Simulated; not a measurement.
# Bi4Ti4O12, PBE +U: a self-consistent calculation at fixed positions

Program: an electronic-structure code (development build), plane waves with its own PAW datasets. The cell is a known structure type with other elements put in, at an estimated volume. It was generated, and needn't be a real material.

## Input

Lengths are in Å, energies in eV and positions fractional. Keys for the starting density, mixing and convergence are left out.

```yaml
crystal:
  lattice:
    - [5.51237288, 9.54770505, 0.0]
    - [-2.75618644, 4.77385252, 0.0]
    - [-2.75618644, 1.59128051, 5.05283081]
  atoms:
    - { symbol: Bi, position: [0.177815, 0.28874, 0.06689] }
    - { symbol: Bi, position: [0.677815, 0.28874, 0.06689] }
    - { symbol: Bi, position: [0.322185, 0.71126, 0.93311] }
    - { symbol: Bi, position: [0.822185, 0.71126, 0.93311] }
    - { symbol: Ti, position: [0.07248, 0.71008, 0.43488] }
    - { symbol: Ti, position: [0.57248, 0.71008, 0.43488] }
    - { symbol: Ti, position: [0.42752, 0.28992, 0.56512] }
    - { symbol: Ti, position: [0.92752, 0.28992, 0.56512] }
    - { symbol: O, position: [0.281155, 0.21308, 0.73923] }
    - { symbol: O, position: [0.781155, 0.21308, 0.73923] }
    - { symbol: O, position: [0.112305, 0.82308, 0.73923] }
    - { symbol: O, position: [0.612305, 0.82308, 0.73923] }
    - { symbol: O, position: [0.476155, 0.48538, 0.73923] }
    - { symbol: O, position: [0.976155, 0.48538, 0.73923] }
    - { symbol: O, position: [0.218845, 0.78692, 0.26077] }
    - { symbol: O, position: [0.718845, 0.78692, 0.26077] }
    - { symbol: O, position: [0.387695, 0.17692, 0.26077] }
    - { symbol: O, position: [0.887695, 0.17692, 0.26077] }
    - { symbol: O, position: [0.023845, 0.51462, 0.26077] }
    - { symbol: O, position: [0.523845, 0.51462, 0.26077] }
kpoints:
  mp_grid: { grid: [2, 5, 4], shift: [0.0, 0.0, 0.0] }
magnetization:
  spin_polarized: true
scf:
  occupations: { method: gaussian, width: 0.0133 }
hamiltonian:
  pseudopotentials: { kind: paw }
  xc: pbe
  hubbard:
    projectors: all-electron-ortho-atomic
    sites: [{ species: Ti, l: d, u_eff: 2.55 }]
basis:
  ecutwfc: 420
```

## Result

- Free energy: -66393.4837 eV per cell, -3319.6742 eV per atom (its zero depends on the PAW datasets)
- Energy extrapolated to zero smearing: -66393.4837 eV per cell
- Valence electrons: 180
- k-points at the start of the run: 22
- Spin: collinear
- Total spin moment of the cell: about 4.0 μB

Electrons near each atom are the smooth valence density's integral over a sphere (radii in Å: Bi 1.40, Ti 1.40, O 0.95). The spheres may overlap, only waves up to 11 Å⁻¹ are summed, and the values aren't ionic charges. The spin moments are the program's own, from other spheres that don't overlap.

| Atom | Electrons | Spin moment, μB |
|---|---|---|
| Bi 1 | 12.84 | 0.00 |
| Bi 2 | 12.84 | 0.00 |
| Bi 3 | 12.84 | 0.00 |
| Bi 4 | 12.84 | 0.00 |
| Ti 5 | 11.05 | 0.71 |
| Ti 6 | 11.05 | 0.71 |
| Ti 7 | 11.05 | 0.71 |
| Ti 8 | 11.05 | 0.71 |
| O 9 | 5.71 | -0.01 |
| O 10 | 5.71 | -0.01 |
| O 11 | 5.71 | -0.01 |
| O 12 | 5.71 | -0.01 |
| O 13 | 5.71 | -0.01 |
| O 14 | 5.71 | -0.01 |
| O 15 | 5.71 | -0.01 |
| O 16 | 5.71 | -0.01 |
| O 17 | 5.71 | -0.01 |
| O 18 | 5.71 | -0.01 |
| O 19 | 5.71 | -0.01 |
| O 20 | 5.71 | -0.01 |

Long-wave Fourier components of the smooth valence density, as its integral over the cell times exp(-iG·r), in electrons:

| h k l | d, Å | Re | Im |
|---|---|---|---|
| 0 0 1 | 5.053 | 2.15 | 0.00 |
| 2 0 0 | 4.553 | 0.10 | 0.00 |
| 0 1 1 | 4.553 | 0.10 | 0.00 |
| 2 1 0 | 4.553 | 0.10 | 0.00 |
| 2 0 -1 | 4.039 | -25.0 | 0.00 |
| 0 1 0 | 4.039 | -25.0 | 0.00 |
| 2 1 1 | 4.039 | -25.0 | 0.00 |
| 2 1 -1 | 2.968 | -47.0 | 0.00 |
| 2 0 1 | 2.968 | -47.0 | 0.00 |
| 0 1 2 | 2.968 | -47.0 | 0.00 |
| 2 -1 -1 | 2.756 | 31.5 | 0.00 |
| 4 1 0 | 2.756 | 31.5 | 0.00 |
| 2 2 1 | 2.756 | 31.5 | 0.00 |
| 2 0 -2 | 2.559 | -1.66 | 0.00 |

This state isn't known to be the ground state.
